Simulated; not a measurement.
# Bi2Fe2O6, RPBE +U: a self-consistent calculation at fixed positions

Program: an electronic-structure code (development build), plane waves with its own PAW datasets. The cell is strained, with displaced atoms. It was generated, and needn't be a real material.

## Input

Lengths are in Å, energies in eV and positions fractional. Keys for the starting density, mixing and convergence are left out.

```yaml
crystal:
  lattice:
    - [2.696142, 4.781392, 0.094055]
    - [-2.748255, 4.811479, 0.056058]
    - [-2.699388, 1.685692, 4.599461]
  atoms:
    - { symbol: Bi, position: [0.999478, 0.005875, 0.992771] }
    - { symbol: Bi, position: [0.505313, 0.011705, 0.509717] }
    - { symbol: Fe, position: [0.230741, 0.540172, 0.673585], spin: 4.0 }
    - { symbol: Fe, position: [0.734768, 0.56344, 0.164232], spin: 4.0 }
    - { symbol: O, position: [0.41689, 0.661451, 0.871601] }
    - { symbol: O, position: [0.930486, 0.523476, 0.881754] }
    - { symbol: O, position: [0.54814, 0.072888, 0.871349] }
    - { symbol: O, position: [0.425638, 0.661592, 0.349541] }
    - { symbol: O, position: [0.004477, 0.533957, 0.392081] }
    - { symbol: O, position: [0.898589, 0.071964, 0.368758] }
kpoints:
  mp_grid: { grid: [4, 5, 4], shift: [0.5, 0.5, 0.5] }
magnetization:
  spin_polarized: true
scf:
  occupations: { method: gaussian, width: 0.0114 }
hamiltonian:
  pseudopotentials: { kind: paw }
  xc: rpbe
  hubbard:
    projectors: all-electron-ortho-atomic
    sites: [{ species: Fe, l: d, u_eff: 6.16 }]
    double_counting: amf
basis:
  ecutwfc: 420
```

## Result

- Free energy: -37212.8071 eV per cell, -3721.2807 eV per atom (its zero depends on the PAW datasets)
- Energy extrapolated to zero smearing: -37212.8071 eV per cell
- Valence electrons: 98
- k-points at the start of the run: 40
- Spin: collinear
- Total spin moment of the cell: about 2.0 μB

Electrons near each atom are the smooth valence density's integral over a sphere (radii in Å: Bi 1.40, Fe 1.40, O 0.95). The spheres may overlap, only waves up to 11 Å⁻¹ are summed, and the values aren't ionic charges. The spin moments are the program's own, from other spheres that don't overlap.

| Atom | Electrons | Spin moment, μB |
|---|---|---|
| Bi 1 | 12.68 | 0.01 |
| Bi 2 | 12.69 | 0.00 |
| Fe 3 | 15.89 | 0.65 |
| Fe 4 | 16.35 | 0.68 |
| O 5 | 5.69 | 0.05 |
| O 6 | 5.73 | 0.08 |
| O 7 | 5.75 | 0.07 |
| O 8 | 5.70 | 0.08 |
| O 9 | 5.71 | 0.06 |
| O 10 | 5.68 | 0.07 |

Long-wave Fourier components of the smooth valence density, as its integral over the cell times exp(-iG·r), in electrons:

| h k l | d, Å | Re | Im |
|---|---|---|---|
| 0 0 1 | 4.591 | 1.07 | 1.21 |
| 0 1 1 | 4.501 | 1.71 | 1.78 |
| 1 0 0 | 4.496 | 0.31 | 2.25 |
| 1 1 0 | 4.484 | -1.77 | 0.33 |
| 1 1 1 | 3.994 | -10.3 | -16.1 |
| 0 1 0 | 3.908 | -10.5 | 13.0 |
| 1 0 -1 | 3.839 | -10.4 | 16.0 |
| 1 0 1 | 2.817 | 25.9 | 7.39 |
| 0 1 2 | 2.794 | 25.2 | 6.99 |
| 1 2 1 | 2.770 | 26.5 | -0.50 |
| 1 1 -1 | 2.756 | 26.3 | -9.68 |
| 2 1 0 | 2.743 | 24.4 | -5.58 |
| 1 -1 -1 | 2.722 | 26.8 | -0.15 |
| 1 1 2 | 2.422 | -1.40 | 2.87 |

This state isn't known to be the ground state.
